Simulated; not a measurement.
# F8Li4Cs4, a composed functional: a self-consistent calculation at fixed positions

Program: an electronic-structure code (development build), plane waves with its own PAW datasets. The cell is strained, with displaced atoms. It was generated, and needn't be a real material.

## Input

Lengths are in Å, energies in eV and positions fractional. Keys for the starting density, mixing and convergence are left out.

```yaml
crystal:
  lattice:
    - [5.989274, 0.079839, -0.014759]
    - [2.917322, -5.786098, -0.030058]
    - [0.135327, -0.030335, -8.412077]
  atoms:
    - { symbol: F, position: [0.661892, 0.687931, 0.748848] }
    - { symbol: F, position: [0.334219, 0.320388, 0.249092] }
    - { symbol: Li, position: [0.453184, 0.583052, 0.63924] }
    - { symbol: Li, position: [0.972633, 0.579808, 0.861614] }
    - { symbol: Li, position: [0.548079, 0.427962, 0.362784] }
    - { symbol: Li, position: [0.044221, 0.418048, 0.141758] }
    - { symbol: Cs, position: [0.652257, 0.185958, 0.938534] }
    - { symbol: Cs, position: [0.150094, 0.195776, 0.579119] }
    - { symbol: Cs, position: [0.345454, 0.820105, 0.075429] }
    - { symbol: Cs, position: [0.848679, 0.804701, 0.430135] }
    - { symbol: F, position: [0.147619, 0.699317, 0.754066] }
    - { symbol: F, position: [0.867292, 0.300916, 0.247116] }
    - { symbol: F, position: [0.599053, 0.286245, 0.573242] }
    - { symbol: F, position: [0.118442, 0.291617, 0.921306] }
    - { symbol: F, position: [0.407733, 0.722607, 0.419236] }
    - { symbol: F, position: [0.893464, 0.704613, 0.075629] }
kpoints:
  mp_grid: { grid: [4, 3, 2], shift: [0.5, 0.5, 0.5] }
magnetization:
  spin_polarized: false
scf:
  occupations: { method: gaussian, width: 0.1265 }
  lower_state_search: "off"
hamiltonian:
  pseudopotentials: { kind: paw }
  xc: { exchange: r2scan, correlation: pbesol }
basis:
  ecutwfc: 500
```

## Result

- Free energy: -30121.2672 eV per cell, -1882.5792 eV per atom (its zero depends on the PAW datasets)
- Energy extrapolated to zero smearing: -30121.2672 eV per cell
- Valence electrons: 104
- k-points at the start of the run: 12
- Spin: not polarised

Electrons near each atom are the smooth valence density's integral over a sphere (radii in Å: F 0.96, Li 1.40, Cs 1.40). The spheres may overlap, only waves up to 11 Å⁻¹ are summed, and the values aren't ionic charges.

| Atom | Electrons |
|---|---|
| F 1 | 6.74 |
| F 2 | 6.74 |
| Li 3 | 3.83 |
| Li 4 | 4.40 |
| Li 5 | 3.83 |
| Li 6 | 4.59 |
| Cs 7 | 6.70 |
| Cs 8 | 6.70 |
| Cs 9 | 6.70 |
| Cs 10 | 6.70 |
| F 11 | 6.75 |
| F 12 | 6.75 |
| F 13 | 6.76 |
| F 14 | 6.77 |
| F 15 | 6.76 |
| F 16 | 6.77 |

Long-wave Fourier components of the smooth valence density, as its integral over the cell times exp(-iG·r), in electrons:

| h k l | d, Å | Re | Im |
|---|---|---|---|
| 0 0 1 | 8.412 | 0.50 | -0.40 |
| 0 1 0 | 5.824 | -15.1 | 0.19 |
| 1 0 0 | 5.383 | 1.05 | -0.88 |
| 1 1 0 | 5.268 | -2.67 | -0.49 |
| 0 1 1 | 4.806 | -7.11 | -0.26 |
| 0 1 -1 | 4.771 | 7.00 | -0.54 |
| 1 0 1 | 4.562 | 12.8 | -0.87 |
| 1 0 -1 | 4.507 | 13.1 | -0.86 |
| 1 1 1 | 4.505 | -14.3 | 0.89 |
| 1 1 -1 | 4.425 | -11.6 | 0.96 |
| 0 0 2 | 4.206 | -0.44 | -0.47 |
| 0 1 2 | 3.422 | 8.95 | -0.68 |
| 0 1 -2 | 3.397 | 11.3 | -0.42 |
| 1 0 2 | 3.336 | -1.10 | 1.16 |

This state isn't known to be the ground state.
